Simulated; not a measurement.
# F2S2Er2, r2SCAN +U: a self-consistent calculation at fixed positions

Program: an electronic-structure code (development build), plane waves with its own PAW datasets. The cell is a slab in vacuum. It was generated, and needn't be a real material.

## Input

Lengths are in Å, energies in eV and positions fractional. Keys for the starting density, mixing and convergence are left out.

```yaml
crystal:
  lattice:
    - [6.822514, 0.0, 0.0]
    - [-0.037201, -3.751155, 0.0]
    - [0.0, 0.0, 18.90113316]
  atoms:
    - { symbol: F, position: [0.984448, 0.26714, 0.44970849] }
    - { symbol: F, position: [0.012686, 0.767356, 0.54829893] }
    - { symbol: S, position: [0.63936, 0.271988, 0.55029151] }
    - { symbol: S, position: [0.330779, 0.686112, 0.4501744] }
    - { symbol: Er, position: [0.218104, 0.241109, 0.54987129], spin: 3.0 }
    - { symbol: Er, position: [0.760423, 0.750459, 0.45667192], spin: -3.0 }
kpoints:
  mp_grid: { grid: [3, 5, 1], shift: [0.5, 0.5, 0.0] }
magnetization:
  spin_polarized: true
scf:
  occupations: { method: fermi_dirac }
hamiltonian:
  pseudopotentials: { kind: paw }
  xc: r2scan
  hubbard:
    projectors: all-electron-ortho-atomic
    sites: [{ species: Er, l: f, u_eff: 3.99 }]
efield:
  axis: 3
  dipole_correction: true
basis:
  ecutwfc: 500
```

## Result

- Free energy: -27638.8564 eV per cell, -4606.4761 eV per atom (its zero depends on the PAW datasets)
- Energy extrapolated to zero smearing: -27638.8550 eV per cell
- Valence electrons: 70
- k-points at the start of the run: 8
- Spin: collinear
- Total spin moment of the cell: about 0.0 μB

Electrons near each atom are the smooth valence density's integral over a sphere (radii in Å: F 0.96, S 1.32, Er 1.40). The spheres may overlap, only waves up to 11 Å⁻¹ are summed, and the values aren't ionic charges. The spin moments are the program's own, from other spheres that don't overlap.

| Atom | Electrons | Spin moment, μB |
|---|---|---|
| F 1 | 6.72 | 0.00 |
| F 2 | 6.75 | 0.00 |
| S 3 | 5.34 | 0.01 |
| S 4 | 5.30 | -0.01 |
| Er 5 | 19.69 | 2.97 |
| Er 6 | 19.65 | -2.98 |

Long-wave Fourier components of the smooth valence density, as the integral over the cell of the density times exp(-iG·r), in electrons:

| h k l | d, Å | Re | Im |
|---|---|---|---|
| 0 0 1 | 18.901 | -66.0 | 0.77 |
| 0 0 2 | 9.451 | 54.9 | -1.29 |
| 1 0 0 | 6.822 | 12.5 | -0.11 |
| 1 0 1 | 6.417 | -3.61 | 0.36 |
| 1 0 -1 | 6.417 | -20.3 | -0.60 |
| 0 0 3 | 6.300 | -39.0 | 1.41 |
| 1 0 2 | 5.532 | -5.55 | -0.17 |
| 1 0 -2 | 5.532 | 26.0 | 1.66 |
| 0 0 4 | 4.725 | 21.0 | -1.08 |
| 1 0 3 | 4.628 | 14.0 | -0.31 |
| 1 0 -3 | 4.628 | -29.1 | -2.86 |
| 1 0 4 | 3.885 | -21.0 | 0.91 |
| 1 0 -4 | 3.885 | 29.1 | 3.92 |
| 0 0 5 | 3.780 | -3.93 | 0.37 |

This state isn't known to be the ground state. An open f shell has many self-consistent states, and a run often ends in a higher one.
